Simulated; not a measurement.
# Sn3CoCs, r2SCAN with spin-orbit coupling: a self-consistent calculation at fixed positions

Program: an electronic-structure code (development build), plane waves with its own PAW datasets. The cell is a known structure type with other elements put in, at an estimated volume. It was generated, and needn't be a real material.

## Input

Lengths are in Å, energies in eV and positions fractional. Keys for the starting density, mixing and convergence are left out.

```yaml
crystal:
  lattice:
    - [0.0, 4.865188, 0.0]
    - [4.865188, 0.0, 0.0]
    - [2.432594, 2.432594, -5.583676]
  atoms:
    - { symbol: Sn, position: [0.75, 0.25, 0.5] }
    - { symbol: Sn, position: [0.25, 0.75, 0.5] }
    - { symbol: Sn, position: [0.429, 0.429, 0.142] }
    - { symbol: Co, position: [0.659, 0.659, 0.682], spin: 3, spin_axis: [0.37091, 0.37091, -0.85138] }
    - { symbol: Cs, position: [0.0, 0.0, 0.0] }
kpoints:
  mp_grid: { grid: [4, 4, 3], shift: [0.0, 0.0, 0.0] }
magnetization:
  noncollinear: true
  spin_orbit: true
scf:
  occupations: { method: fermi_dirac }
hamiltonian:
  pseudopotentials: { kind: paw_fr }
  xc: r2scan
basis:
  ecutwfc: 500
```

## Result

- Free energy: -28888.0811 eV per cell, -5777.6162 eV per atom (its zero depends on the PAW datasets)
- Energy extrapolated to zero smearing: -28888.0385 eV per cell
- Valence electrons: 68
- k-points at the start of the run: 26
- Spin: spinor wavefunctions
- Total spin moment of the cell: about (0.5, 0.5, -1.1) μB

Electrons near each atom are the smooth valence density's integral over a sphere (radii in Å: Sn 1.40, Co 1.39, Cs 1.40). The spheres may overlap, only waves up to 11 Å⁻¹ are summed, and the values aren't ionic charges. The spin moments are the program's own, under a smooth weight round each atom that overlaps its neighbours', so an atom can show some of a neighbour's spin and they needn't add up to the total.

| Atom | Electrons | Spin moment (x, y, z), μB |
|---|---|---|
| Sn 1 | 12.26 | -0.01, -0.01, 0.02 |
| Sn 2 | 12.26 | -0.01, -0.01, 0.02 |
| Sn 3 | 12.27 | 0.00, 0.00, -0.01 |
| Co 4 | 16.55 | 0.48, 0.48, -1.11 |
| Cs 5 | 6.77 | 0.00, 0.00, 0.00 |

Long-wave Fourier components of the smooth valence density, as its integral over the cell times exp(-iG·r), in electrons:

| h k l | d, Å | Re | Im |
|---|---|---|---|
| 0 0 1 | 5.584 | -16.0 | 5.02 |
| 0 1 0 | 4.460 | -12.3 | 7.81 |
| 0 1 1 | 4.460 | -12.3 | -7.81 |
| 1 0 0 | 4.460 | -12.3 | 7.81 |
| 1 0 1 | 4.460 | -12.3 | -7.81 |
| 1 1 1 | 3.440 | 8.07 | 0.00 |
| 1 -1 0 | 3.440 | 8.07 | 0.00 |
| 0 1 2 | 2.956 | 13.5 | 6.04 |
| 0 1 -1 | 2.956 | 13.5 | -6.04 |
| 1 0 2 | 2.956 | 13.5 | 6.04 |
| 1 0 -1 | 2.956 | 13.5 | -6.04 |
| 1 1 0 | 2.929 | 18.6 | -5.11 |
| 1 1 2 | 2.929 | 18.6 | 5.11 |
| 1 -1 1 | 2.929 | 18.6 | 5.11 |

This state isn't known to be the ground state.
